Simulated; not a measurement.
# S2O7Hg4N, PBE: a self-consistent calculation at fixed positions

Program: an electronic-structure code (development build), plane waves with its own PAW datasets. The cell is a crystal's, with a point defect. It was generated, and needn't be a real material.

## Input

Lengths are in Å, energies in eV and positions fractional. Keys for the starting density, mixing and convergence are left out.

```yaml
crystal:
  lattice:
    - [6.365652, -0.027953, -0.078906]
    - [-0.02019, 4.573305, 0.045972]
    - [-0.251285, 0.085806, 8.394105]
  atoms:
    - { symbol: S, position: [0.49473, 0.567092, 0.768885] }
    - { symbol: S, position: [0.518976, 0.436278, 0.261151] }
    - { symbol: O, position: [0.735185, 0.399038, 0.248476] }
    - { symbol: O, position: [0.271896, 0.354749, 0.230101] }
    - { symbol: O, position: [0.27401, 0.588998, 0.725752] }
    - { symbol: O, position: [0.711337, 0.636329, 0.754209] }
    - { symbol: Hg, position: [0.231947, 0.022446, 0.009426] }
    - { symbol: Hg, position: [0.799283, 0.053779, 0.496143] }
    - { symbol: Hg, position: [0.822767, 0.974537, 0.991287] }
    - { symbol: Hg, position: [0.16735, 0.971917, 0.49612] }
    - { symbol: O, position: [0.529719, 0.782565, 0.0927] }
    - { symbol: "N", position: [0.492887, 0.831795, 0.406312] }
    - { symbol: O, position: [0.492419, 0.244672, 0.922868] }
    - { symbol: O, position: [0.484581, 0.252739, 0.578254] }
kpoints:
  mp_grid: { grid: [3, 4, 2], shift: [0.5, 0.5, 0.5] }
magnetization:
  spin_polarized: false
scf:
  occupations: { method: fermi_dirac, width: 0.0171 }
  lower_state_search: "off"
hamiltonian:
  pseudopotentials: { kind: paw }
  xc: pbe
basis:
  ecutwfc: 420
```

## Result

- Free energy: -61393.8046 eV per cell, -4385.2718 eV per atom (its zero depends on the PAW datasets)
- Energy extrapolated to zero smearing: -61393.8044 eV per cell
- Valence electrons: 139
- k-points at the start of the run: 12
- Spin: not polarised

Electrons near each atom are the smooth valence density's integral over a sphere (radii in Å: S 1.32, O 0.95, Hg 1.40, N 1.02). The spheres may overlap, only waves up to 11 Å⁻¹ are summed, and the values aren't ionic charges.

| Atom | Electrons |
|---|---|
| S 1 | 8.02 |
| S 2 | 7.29 |
| O 3 | 5.92 |
| O 4 | 5.61 |
| O 5 | 5.84 |
| O 6 | 5.88 |
| Hg 7 | 18.64 |
| Hg 8 | 18.70 |
| Hg 9 | 18.53 |
| Hg 10 | 18.65 |
| O 11 | 5.47 |
| N 12 | 4.38 |
| O 13 | 5.53 |
| O 14 | 5.42 |

Long-wave Fourier components of the smooth valence density, as its integral over the cell times exp(-iG·r), in electrons:

| h k l | d, Å | Re | Im |
|---|---|---|---|
| 0 0 1 | 8.389 | 1.15 | -1.47 |
| 1 0 0 | 6.360 | -10.1 | 0.09 |
| 1 0 -1 | 5.175 | -4.94 | -0.90 |
| 1 0 1 | 4.968 | -5.36 | -2.08 |
| 0 1 0 | 4.572 | 43.5 | -4.41 |
| 0 0 2 | 4.194 | 44.0 | -0.94 |
| 0 1 1 | 4.049 | -6.68 | 0.68 |
| 0 1 -1 | 3.982 | 6.93 | 6.04 |
| 1 -1 0 | 3.727 | 25.1 | -2.69 |
| 1 1 0 | 3.699 | 23.8 | 0.97 |
| 1 0 -2 | 3.571 | 24.4 | -2.00 |
| 1 -1 -1 | 3.459 | 8.24 | -4.09 |
| 1 0 2 | 3.436 | 13.8 | 0.48 |
| 1 1 -1 | 3.395 | -5.99 | -4.15 |

This state isn't known to be the ground state.
